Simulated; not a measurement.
# Pb2O6Na2, PBEsol: a self-consistent calculation at fixed positions

Program: an electronic-structure code (development build), plane waves with its own PAW datasets. The cell is a known structure type with other elements put in, at an estimated volume. It was generated, and needn't be a real material.

## Input

Lengths are in Å, energies in eV and positions fractional. Keys for the starting density, mixing and convergence are left out.

```yaml
crystal:
  lattice:
    - [2.746197, 4.756546, 0.0]
    - [-2.746197, 4.756546, 0.0]
    - [0.0, -3.171031, 5.258056]
  atoms:
    - { symbol: Pb, position: [0.3428, 0.3428, 0.0284] }
    - { symbol: Pb, position: [0.6572, 0.6572, 0.9716] }
    - { symbol: O, position: [0.5368, 0.943, 0.7767] }
    - { symbol: O, position: [0.2969, 0.5368, 0.7767] }
    - { symbol: O, position: [0.943, 0.2969, 0.7767] }
    - { symbol: O, position: [0.4632, 0.057, 0.2233] }
    - { symbol: O, position: [0.7031, 0.4632, 0.2233] }
    - { symbol: O, position: [0.057, 0.7031, 0.2233] }
    - { symbol: Na, position: [0.1446, 0.1446, 0.4338] }
    - { symbol: Na, position: [0.8554, 0.8554, 0.5662] }
kpoints:
  mp_grid: { grid: [4, 4, 4], shift: [0.0, 0.0, 0.5] }
magnetization:
  spin_polarized: false
scf:
  occupations: { method: fermi_dirac }
  lower_state_search: "off"
hamiltonian:
  pseudopotentials: { kind: paw }
  xc: pbesol
basis:
  ecutwfc: 420
```

## Result

- Free energy: -29818.9643 eV per cell, -2981.8964 eV per atom (its zero depends on the PAW datasets)
- Energy extrapolated to zero smearing: -29818.7633 eV per cell
- Valence electrons: 82
- k-points at the start of the run: 12
- Spin: not polarised

Electrons near each atom are the smooth valence density's integral over a sphere (radii in Å: Pb 1.40, O 0.95, Na 1.40). The spheres may overlap, only waves up to 11 Å⁻¹ are summed, and the values aren't ionic charges.

| Atom | Electrons |
|---|---|
| Pb 1 | 12.58 |
| Pb 2 | 12.58 |
| O 3 | 5.60 |
| O 4 | 5.60 |
| O 5 | 5.60 |
| O 6 | 5.60 |
| O 7 | 5.60 |
| O 8 | 5.60 |
| Na 9 | 8.41 |
| Na 10 | 8.41 |

Long-wave Fourier components of the smooth valence density, as its integral over the cell times exp(-iG·r), in electrons:

| h k l | d, Å | Re | Im |
|---|---|---|---|
| 0 0 1 | 5.258 | 12.5 | 0.00 |
| 1 1 -1 | 4.554 | -5.22 | 0.00 |
| 0 1 0 | 4.554 | -5.22 | 0.00 |
| 1 0 0 | 4.554 | -5.22 | 0.00 |
| 0 1 -1 | 4.073 | -15.5 | 0.00 |
| 1 0 -1 | 4.073 | -15.5 | 0.00 |
| 1 1 0 | 4.073 | -15.5 | 0.00 |
| 0 1 1 | 3.036 | -19.3 | 0.00 |
| 1 0 1 | 3.036 | -19.3 | 0.00 |
| 1 1 -2 | 3.036 | -19.3 | 0.00 |
| 1 2 -1 | 2.746 | 14.8 | 0.00 |
| 1 -1 0 | 2.746 | 14.8 | 0.00 |
| 2 1 -1 | 2.746 | 14.8 | 0.00 |
| 0 1 -2 | 2.629 | -3.54 | 0.00 |

This state isn't known to be the ground state.
